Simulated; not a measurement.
# O2Br2Bi2, a composed functional: a self-consistent calculation at fixed positions

Program: an electronic-structure code (development build), plane waves with its own PAW datasets. The cell is a known structure type with other elements put in, at an estimated volume, with no exact symmetry. It was generated, and needn't be a real material.

## Input

Lengths are in Å, energies in eV and positions fractional. Keys for the starting density, mixing and convergence are left out.

```yaml
crystal:
  lattice:
    - [4.01056318, 0.00378039, 0.02158986]
    - [0.00378039, 4.02232811, -0.01699446]
    - [0.04453335, -0.03505393, 8.35213874]
  atoms:
    - { symbol: O, position: [0.001547, 0.984197, 0.00623] }
    - { symbol: O, position: [0.51133, 0.514807, 0.997888] }
    - { symbol: Br, position: [0.005361, 0.490268, 0.649888] }
    - { symbol: Br, position: [0.486109, 0.002986, 0.359366] }
    - { symbol: Bi, position: [0.015979, 0.492302, 0.144555] }
    - { symbol: Bi, position: [0.499744, 0.985467, 0.851887] }
kpoints:
  mp_grid: { grid: [5, 5, 2], shift: [0.5, 0.5, 0.0] }
magnetization:
  spin_polarized: false
scf:
  occupations: { method: fermi_dirac }
  lower_state_search: "off"
hamiltonian:
  pseudopotentials: { kind: paw }
  xc:
    exchange: { pbe: { weight: 1.0, kappa: 0.493, mu: 0.2191 } }
    correlation: pbesol
basis:
  ecutwfc: 420
```

## Result

- Free energy: -31489.4879 eV per cell, -5248.2480 eV per atom (its zero depends on the PAW datasets)
- Energy extrapolated to zero smearing: -31489.4879 eV per cell
- Valence electrons: 56
- k-points at the start of the run: 26
- Spin: not polarised

Electrons near each atom are the smooth valence density's integral over a sphere (radii in Å: O 0.95, Br 1.40, Bi 1.40). The spheres may overlap, only waves up to 11 Å⁻¹ are summed, and the values aren't ionic charges.

| Atom | Electrons |
|---|---|
| O 1 | 5.62 |
| O 2 | 5.62 |
| Br 3 | 6.00 |
| Br 4 | 6.00 |
| Bi 5 | 12.57 |
| Bi 6 | 12.55 |

Long-wave Fourier components of the smooth valence density, as its integral over the cell times exp(-iG·r), in electrons:

| h k l | d, Å | Re | Im |
|---|---|---|---|
| 0 0 1 | 8.352 | 20.2 | 0.24 |
| 0 0 2 | 4.176 | 2.66 | -0.23 |
| 0 1 0 | 4.022 | -0.02 | 1.07 |
| 1 0 0 | 4.010 | -0.03 | -1.21 |
| 0 1 -1 | 3.636 | 0.50 | -6.97 |
| 1 0 1 | 3.630 | -0.56 | -8.84 |
| 0 1 1 | 3.612 | -1.24 | 9.66 |
| 1 0 -1 | 3.600 | 1.20 | 8.85 |
| 0 1 -2 | 2.909 | 1.05 | -18.5 |
| 1 0 2 | 2.908 | -0.56 | -19.7 |
| 0 1 2 | 2.885 | -1.10 | 19.9 |
| 1 0 -2 | 2.877 | 0.61 | 20.4 |
| 1 1 0 | 2.843 | -11.2 | -0.86 |
| 1 -1 0 | 2.837 | -11.0 | 1.33 |

This state isn't known to be the ground state.
